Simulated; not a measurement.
# Ag6S4K2, a composed functional: a self-consistent calculation at fixed positions

Program: an electronic-structure code (development build), plane waves with its own PAW datasets. The cell is a known structure type with other elements put in, then strained and with its atoms displaced. It was generated, and needn't be a real material.

## Input

Lengths are in Å, energies in eV and positions fractional. Keys for the starting density, mixing and convergence are left out.

```yaml
crystal:
  lattice:
    - [0.11115, 4.15957, 0.110682]
    - [7.830463, -1.871724, -0.115532]
    - [3.544346, -0.118565, -7.824026]
  atoms:
    - { symbol: Ag, position: [0.055904, 0.114042, 0.574356] }
    - { symbol: Ag, position: [0.948022, 0.876767, 0.409514] }
    - { symbol: S, position: [0.213829, 0.387885, 0.315786] }
    - { symbol: S, position: [0.795329, 0.602196, 0.678681] }
    - { symbol: Ag, position: [0.678084, 0.368244, 0.578689] }
    - { symbol: Ag, position: [0.316381, 0.656931, 0.409989] }
    - { symbol: K, position: [0.166951, 0.268793, 0.957758] }
    - { symbol: K, position: [0.91074, 0.738591, 0.034112] }
    - { symbol: Ag, position: [0.603117, 0.188162, 0.357702] }
    - { symbol: Ag, position: [0.406122, 0.796409, 0.643061] }
    - { symbol: S, position: [0.52587, 0.051001, 0.755389] }
    - { symbol: S, position: [0.468582, 0.954499, 0.242393] }
kpoints:
  mp_grid: { grid: [5, 3, 3], shift: [0.0, 0.5, 0.0] }
magnetization:
  spin_polarized: false
scf:
  occupations: { method: fermi_dirac, width: 0.0327 }
  lower_state_search: "off"
hamiltonian:
  pseudopotentials: { kind: paw }
  xc: { exchange: rpbe, correlation: lyp }
basis:
  ecutwfc: 420
```

## Result

- Free energy: -52287.0163 eV per cell, -4357.2514 eV per atom (its zero depends on the PAW datasets)
- Energy extrapolated to zero smearing: -52287.0163 eV per cell
- Valence electrons: 156
- k-points at the start of the run: 23
- Spin: not polarised

Electrons near each atom are the smooth valence density's integral over a sphere (radii in Å: Ag 1.40, S 1.32, K 1.40). The spheres may overlap, only waves up to 11 Å⁻¹ are summed, and the values aren't ionic charges.

| Atom | Electrons |
|---|---|
| Ag 1 | 18.35 |
| Ag 2 | 18.40 |
| S 3 | 5.46 |
| S 4 | 5.53 |
| Ag 5 | 18.30 |
| Ag 6 | 18.40 |
| K 7 | 7.82 |
| K 8 | 7.82 |
| Ag 9 | 18.28 |
| Ag 10 | 18.24 |
| S 11 | 5.50 |
| S 12 | 5.67 |

Long-wave Fourier components of the smooth valence density, as its integral over the cell times exp(-iG·r), in electrons:

| h k l | d, Å | Re | Im |
|---|---|---|---|
| 0 0 1 | 7.788 | -72.0 | -2.27 |
| 0 1 0 | 7.145 | 16.3 | 2.60 |
| 0 1 1 | 6.911 | -7.75 | -3.89 |
| 0 1 -1 | 4.419 | -8.63 | 1.36 |
| 0 1 2 | 4.254 | -5.33 | 1.24 |
| 1 0 0 | 4.064 | -6.10 | -2.17 |
| 0 2 1 | 3.936 | 2.36 | 2.99 |
| 1 -1 0 | 3.913 | -7.11 | -2.74 |
| 0 0 2 | 3.894 | 21.0 | 2.86 |
| 1 -1 -1 | 3.756 | 9.64 | -2.43 |
| 1 0 1 | 3.705 | 7.12 | -3.90 |
| 0 2 0 | 3.572 | -30.3 | -0.48 |
| 1 0 -1 | 3.508 | 8.67 | -0.49 |
| 0 2 2 | 3.456 | -2.25 | -3.84 |

This state isn't known to be the ground state.
